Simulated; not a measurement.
# S2Tl3Cs, PBE: a self-consistent calculation at fixed positions

Program: an electronic-structure code (development build), plane waves with its own PAW datasets. The cell is a known structure type with other elements put in, at an estimated volume. It was generated, and needn't be a real material.

## Input

Lengths are in Å, energies in eV and positions fractional. Keys for the starting density, mixing and convergence are left out.

```yaml
crystal:
  lattice:
    - [6.696143, 0.0, 0.0]
    - [-3.348071, 5.79903, 0.0]
    - [0.0, 0.0, 5.493605]
  atoms:
    - { symbol: S, position: [0.6667, 0.3333, 0.293] }
    - { symbol: S, position: [0.3333, 0.6667, 0.707] }
    - { symbol: Tl, position: [0.5, 0.0, 0.0] }
    - { symbol: Tl, position: [0.0, 0.5, 0.0] }
    - { symbol: Tl, position: [0.5, 0.5, 0.0] }
    - { symbol: Cs, position: [0.0, 0.0, 0.5] }
kpoints:
  mp_grid: { grid: [3, 3, 4], shift: [0.0, 0.0, 0.0] }
magnetization:
  spin_polarized: false
scf:
  occupations: { method: gaussian, width: 0.0132 }
  lower_state_search: "off"
hamiltonian:
  pseudopotentials: { kind: paw }
  xc: pbe
basis:
  ecutwfc: 420
```

## Result

- Free energy: -41804.4760 eV per cell, -6967.4127 eV per atom (its zero depends on the PAW datasets)
- Energy extrapolated to zero smearing: -41804.4742 eV per cell
- Valence electrons: 60
- k-points at the start of the run: 14
- Spin: not polarised

Electrons near each atom are the smooth valence density's integral over a sphere (radii in Å: S 1.32, Tl 1.40, Cs 1.40). The spheres may overlap, only waves up to 11 Å⁻¹ are summed, and the values aren't ionic charges.

| Atom | Electrons |
|---|---|
| S 1 | 5.35 |
| S 2 | 5.35 |
| Tl 3 | 11.35 |
| Tl 4 | 11.35 |
| Tl 5 | 11.35 |
| Cs 6 | 6.68 |

Long-wave Fourier components of the smooth valence density, as its integral over the cell times exp(-iG·r), in electrons:

| h k l | d, Å | Re | Im |
|---|---|---|---|
| 0 1 0 | 5.799 | -9.24 | 0.00 |
| 1 0 0 | 5.799 | -9.24 | 0.00 |
| 1 -1 0 | 5.799 | -9.25 | 0.00 |
| 0 0 1 | 5.494 | 22.5 | 0.00 |
| 0 1 1 | 3.988 | -18.8 | 0.00 |
| 0 1 -1 | 3.988 | -5.99 | 0.00 |
| 1 0 1 | 3.988 | -5.99 | 0.00 |
| 1 0 -1 | 3.988 | -18.8 | 0.00 |
| 1 -1 1 | 3.988 | -18.8 | 0.00 |
| 1 -1 -1 | 3.988 | -5.99 | 0.00 |
| 1 1 0 | 3.348 | 2.23 | 0.00 |
| 2 -1 0 | 3.348 | 2.23 | 0.00 |
| 1 -2 0 | 3.348 | 2.23 | 0.00 |
| 0 2 0 | 2.900 | 20.2 | 0.00 |

This state isn't known to be the ground state.
